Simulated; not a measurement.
# BaTiO3, a composed functional: a self-consistent calculation at fixed positions

Program: an electronic-structure code (development build), plane waves with its own PAW datasets. The cell matches entry 9014627 of the Crystallography Open Database, at 1.030 times its volume per atom.

## Input

Lengths are in Å, energies in eV and positions fractional. Keys for the starting density, mixing and convergence are left out.

```yaml
crystal:
  lattice:
    - [-4.01963, 0.0, 0.0]
    - [0.0, -2.863302, 2.873097]
    - [0.0, 2.863302, 2.873097]
  atoms:
    - { symbol: Ba, position: [0.0, 0.0, 0.0] }
    - { symbol: Ti, position: [0.5, 0.5143, 0.5143] }
    - { symbol: O, position: [0.0, 0.489, 0.489] }
    - { symbol: O, position: [0.5, 0.99223, 0.50443] }
    - { symbol: O, position: [0.5, 0.50443, 0.99223] }
kpoints:
  mp_grid: { grid: [3, 3, 3], shift: [0, 0, 0] }
magnetization:
  spin_polarized: false
scf:
  occupations: { method: methfessel_paxton, width: 0.0939 }
hamiltonian:
  pseudopotentials: { kind: paw }
  xc:
    exchange: pbe
    correlation: pbe
    exx: { coeff: 0.296, omega: 0.269 }
basis:
  ecutwfc: 420
```

## Result

The hybrid ran on the mesh above. Its free energy and density were then corrected to a 5×5×5 mesh, by adding the change that a PBE run showed between the two meshes.

- Free energy: -10164.0830 eV per cell, -2032.8166 eV per atom (its zero depends on the PAW datasets)
- Valence electrons: 40
- k-points at the start of the run: 8
- Spin: not polarised

Electrons near each atom are the smooth valence density's integral over a sphere (radii in Å: Ba 1.40, Ti 1.40, O 0.95). The spheres may overlap, only waves up to 11 Å⁻¹ are summed, and the values aren't ionic charges.

| Atom | Electrons |
|---|---|
| Ba 1 | 7.41 |
| Ti 2 | 11.47 |
| O 3 | 5.73 |
| O 4 | 5.74 |
| O 5 | 5.74 |

Long-wave Fourier components of the smooth valence density, as its integral over the cell times exp(-iG·r), in electrons:

| h k l | d, Å | Re | Im |
|---|---|---|---|
| 0 0 1 | 4.056 | -8.44 | 0.83 |
| 0 1 0 | 4.056 | -8.44 | 0.83 |
| 1 0 0 | 4.020 | -8.47 | 0.00 |
| 0 1 1 | 2.873 | 5.38 | -0.83 |
| 0 1 -1 | 2.863 | 5.53 | 0.00 |
| 1 0 1 | 2.855 | 5.46 | -1.27 |
| 1 0 -1 | 2.855 | 5.46 | 1.27 |
| 1 1 0 | 2.855 | 5.46 | -1.27 |
| 1 -1 0 | 2.855 | 5.46 | 1.27 |
| 1 1 1 | 2.337 | 7.36 | 1.71 |
| 1 -1 -1 | 2.337 | 7.36 | -1.71 |
| 1 1 -1 | 2.332 | 7.25 | 0.00 |
| 1 -1 1 | 2.332 | 7.25 | 0.00 |
| 0 0 2 | 2.028 | 15.0 | -0.28 |

This state isn't known to be the ground state.
